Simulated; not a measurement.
# Zn13Au, PBE: a self-consistent calculation at fixed positions

Program: an electronic-structure code (development build), plane waves with its own PAW datasets. The cell is a known structure type with other elements put in, then strained and with its atoms displaced. It was generated, and needn't be a real material.

## Input

Lengths are in Å, energies in eV and positions fractional. Keys for the starting density, mixing and convergence are left out.

```yaml
crystal:
  lattice:
    - [3.936544, 4.238987, 4.378277]
    - [3.652238, -3.622091, 4.053261]
    - [3.127661, -0.057856, -4.148779]
  atoms:
    - { symbol: Zn, position: [0.036438, 0.017925, 0.050464] }
    - { symbol: Au, position: [0.999734, 0.004582, 0.483125] }
    - { symbol: Zn, position: [0.607931, 0.604024, 0.927246] }
    - { symbol: Zn, position: [0.421984, 0.338628, 0.029943] }
    - { symbol: Zn, position: [0.241187, 0.204745, 0.40496] }
    - { symbol: Zn, position: [0.784232, 0.76527, 0.65483] }
    - { symbol: Zn, position: [0.340184, 0.753016, 0.293902] }
    - { symbol: Zn, position: [0.209101, 0.640647, 0.655079] }
    - { symbol: Zn, position: [0.658807, 0.194047, 0.683034] }
    - { symbol: Zn, position: [0.762372, 0.410136, 0.302023] }
    - { symbol: Zn, position: [0.366692, 0.00193, 0.808935] }
    - { symbol: Zn, position: [0.978274, 0.642142, 0.250356] }
    - { symbol: Zn, position: [0.655031, 0.039838, 0.164595] }
    - { symbol: Zn, position: [0.003755, 0.404444, 0.80881] }
kpoints:
  mp_grid: { grid: [3, 3, 4], shift: [0.0, 0.5, 0.0] }
magnetization:
  spin_polarized: false
scf:
  occupations: { method: fermi_dirac }
  lower_state_search: "off"
hamiltonian:
  pseudopotentials: { kind: paw }
  xc: pbe
basis:
  ecutwfc: 420
```

## Result

- Free energy: -56294.5988 eV per cell, -4021.0428 eV per atom (its zero depends on the PAW datasets)
- Energy extrapolated to zero smearing: -56294.5086 eV per cell
- Valence electrons: 175
- k-points at the start of the run: 19
- Spin: not polarised

Electrons near each atom are the smooth valence density's integral over a sphere (radii in Å: Zn 1.40, Au 1.40). The spheres may overlap, only waves up to 11 Å⁻¹ are summed, and the values aren't ionic charges.

| Atom | Electrons |
|---|---|
| Zn 1 | 11.44 |
| Au 2 | 18.12 |
| Zn 3 | 11.30 |
| Zn 4 | 11.44 |
| Zn 5 | 11.20 |
| Zn 6 | 11.28 |
| Zn 7 | 11.21 |
| Zn 8 | 11.29 |
| Zn 9 | 11.27 |
| Zn 10 | 11.25 |
| Zn 11 | 11.29 |
| Zn 12 | 11.38 |
| Zn 13 | 11.38 |
| Zn 14 | 11.21 |

Long-wave Fourier components of the smooth valence density, as its integral over the cell times exp(-iG·r), in electrons:

| h k l | d, Å | Re | Im |
|---|---|---|---|
| 1 0 0 | 6.742 | 12.6 | 1.47 |
| 0 1 0 | 6.095 | 10.7 | -1.19 |
| 1 1 0 | 5.544 | 8.38 | 1.50 |
| 0 0 1 | 5.100 | -4.24 | -1.23 |
| 1 0 -1 | 4.317 | -21.7 | 9.42 |
| 1 1 -1 | 4.168 | -6.40 | 8.06 |
| 0 1 -1 | 4.126 | -9.33 | -3.31 |
| 1 -1 0 | 3.913 | 2.18 | -13.3 |
| 1 0 1 | 3.857 | -22.1 | -1.15 |
| 0 1 1 | 3.727 | -9.74 | -8.21 |
| 2 1 0 | 3.489 | -1.53 | -5.28 |
| 1 1 1 | 3.442 | -5.72 | -14.7 |
| 2 0 0 | 3.371 | 0.00 | -2.99 |
| 1 2 0 | 3.212 | 15.2 | 7.61 |

This state isn't known to be the ground state.
